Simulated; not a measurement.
# SnAs2Ce6K2, r2SCAN: a self-consistent calculation at fixed positions

Program: an electronic-structure code (development build), plane waves with its own PAW datasets. The cell is a known structure type with other elements put in, at an estimated volume. It was generated, and needn't be a real material.

## Input

Lengths are in Å, energies in eV and positions fractional. Keys for the starting density, mixing and convergence are left out.

```yaml
crystal:
  lattice:
    - [3.639878, 6.30445, 0.0]
    - [-3.639878, 6.30445, 0.0]
    - [0.0, 0.0, 7.807557]
  atoms:
    - { symbol: Sn, position: [0.0, 0.0, 0.0] }
    - { symbol: As, position: [0.3333, 0.3334, 0.0665] }
    - { symbol: As, position: [0.6667, 0.6666, 0.9335] }
    - { symbol: Ce, position: [0.1163, 0.2205, 0.2262] }
    - { symbol: Ce, position: [0.6632, 0.1163, 0.2262] }
    - { symbol: Ce, position: [0.2205, 0.6632, 0.2262] }
    - { symbol: Ce, position: [0.8837, 0.7795, 0.7738] }
    - { symbol: Ce, position: [0.3368, 0.8837, 0.7738] }
    - { symbol: Ce, position: [0.7795, 0.3368, 0.7738] }
    - { symbol: K, position: [0.3333, 0.3334, 0.6033] }
    - { symbol: K, position: [0.6667, 0.6666, 0.3967] }
kpoints:
  mp_grid: { grid: [3, 3, 3], shift: [0.0, 0.0, 0.5] }
magnetization:
  spin_polarized: false
scf:
  occupations: { method: fermi_dirac }
  lower_state_search: standard
hamiltonian:
  pseudopotentials: { kind: paw }
  xc: r2scan
basis:
  ecutwfc: 500
```

## Result

- Free energy: -58383.5986 eV per cell, -5307.5999 eV per atom (its zero depends on the PAW datasets)
- Energy extrapolated to zero smearing: -58382.8855 eV per cell
- Valence electrons: 134
- k-points at the start of the run: 14
- Spin: not polarised

Electrons near each atom are the smooth valence density's integral over a sphere (radii in Å: Sn 1.40, As 1.40, Ce 1.40, K 1.40). The spheres may overlap, only waves up to 11 Å⁻¹ are summed, and the values aren't ionic charges.

| Atom | Electrons |
|---|---|
| Sn 1 | 12.98 |
| As 2 | 14.72 |
| As 3 | 14.72 |
| Ce 4 | 9.53 |
| Ce 5 | 9.53 |
| Ce 6 | 9.53 |
| Ce 7 | 9.53 |
| Ce 8 | 9.53 |
| Ce 9 | 9.53 |
| K 10 | 7.91 |
| K 11 | 7.91 |

Long-wave Fourier components of the smooth valence density, as its integral over the cell times exp(-iG·r), in electrons:

| h k l | d, Å | Re | Im |
|---|---|---|---|
| 0 0 1 | 7.808 | 35.0 | 0.00 |
| 0 1 0 | 6.304 | -1.23 | 0.00 |
| 1 0 0 | 6.304 | -1.21 | 0.00 |
| 1 1 0 | 6.304 | -1.21 | 0.00 |
| 0 1 1 | 4.905 | -8.56 | 0.00 |
| 0 1 -1 | 4.905 | 20.6 | 0.00 |
| 1 0 1 | 4.905 | -8.55 | 0.00 |
| 1 0 -1 | 4.905 | 20.6 | 0.00 |
| 1 1 1 | 4.905 | 20.6 | 0.00 |
| 1 1 -1 | 4.905 | -8.55 | 0.00 |
| 0 0 2 | 3.904 | -8.16 | 0.00 |
| 1 -1 0 | 3.640 | 30.9 | 0.00 |
| 1 2 0 | 3.640 | 30.9 | 0.00 |
| 2 1 0 | 3.640 | 30.9 | 0.00 |

This state isn't known to be the ground state.
